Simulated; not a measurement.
# SiI2, a composed functional: a self-consistent calculation at fixed positions

Program: an electronic-structure code (development build), plane waves with its own PAW datasets. The cell is a known structure type with other elements put in, at an estimated volume, with no exact symmetry. It was generated, and needn't be a real material.

## Input

Lengths are in Å, energies in eV and positions fractional. Keys for the starting density, mixing and convergence are left out.

```yaml
crystal:
  lattice:
    - [2.09455258, 3.63266269, -0.00382697]
    - [-2.07678503, 3.62240409, -0.02881853]
    - [0.04048368, -0.03053115, 6.74802751]
  atoms:
    - { symbol: Si, position: [0.044052, 0.048113, 0.022594] }
    - { symbol: I, position: [0.378619, 0.35976, 0.271223] }
    - { symbol: I, position: [0.337396, 0.300745, 0.71351] }
kpoints:
  mp_grid: { grid: [5, 5, 3], shift: [0.5, 0.5, 0.5] }
magnetization:
  spin_polarized: false
scf:
  occupations: { method: gaussian, width: 0.2534 }
  lower_state_search: "off"
hamiltonian:
  pseudopotentials: { kind: paw }
  xc:
    exchange: { pbe: { weight: 1.0, kappa: 0.807, mu: 0.2458 } }
    correlation: lda
basis:
  ecutwfc: 420
```

## Result

- Free energy: -15848.3212 eV per cell, -5282.7737 eV per atom (its zero depends on the PAW datasets)
- Energy extrapolated to zero smearing: -15848.3212 eV per cell
- Valence electrons: 38
- k-points at the start of the run: 38
- Spin: not polarised

Electrons near each atom are the smooth valence density's integral over a sphere (radii in Å: Si 1.40, I 1.40). The spheres may overlap, only waves up to 11 Å⁻¹ are summed, and the values aren't ionic charges.

| Atom | Electrons |
|---|---|
| Si 1 | 2.76 |
| I 2 | 15.13 |
| I 3 | 15.13 |

Long-wave Fourier components of the smooth valence density, as its integral over the cell times exp(-iG·r), in electrons:

| h k l | d, Å | Re | Im |
|---|---|---|---|
| 0 0 1 | 6.747 | -2.48 | -0.58 |
| 1 1 0 | 3.627 | -7.13 | 19.8 |
| 1 0 0 | 3.624 | -13.1 | -18.5 |
| 0 1 0 | 3.608 | -9.58 | -20.5 |
| 0 0 2 | 3.374 | -19.5 | -2.41 |
| 1 1 -1 | 3.207 | 0.15 | 2.32 |
| 0 1 -1 | 3.202 | 1.09 | -0.32 |
| 1 0 1 | 3.200 | 4.91 | 4.74 |
| 1 0 -1 | 3.185 | 1.85 | 0.61 |
| 1 1 1 | 3.183 | 5.20 | -9.90 |
| 0 1 1 | 3.162 | 4.37 | 6.26 |
| 0 1 -2 | 2.483 | 9.91 | 13.7 |
| 1 1 -2 | 2.482 | 5.35 | -16.2 |
| 1 0 2 | 2.477 | 8.60 | 12.1 |

This state isn't known to be the ground state.
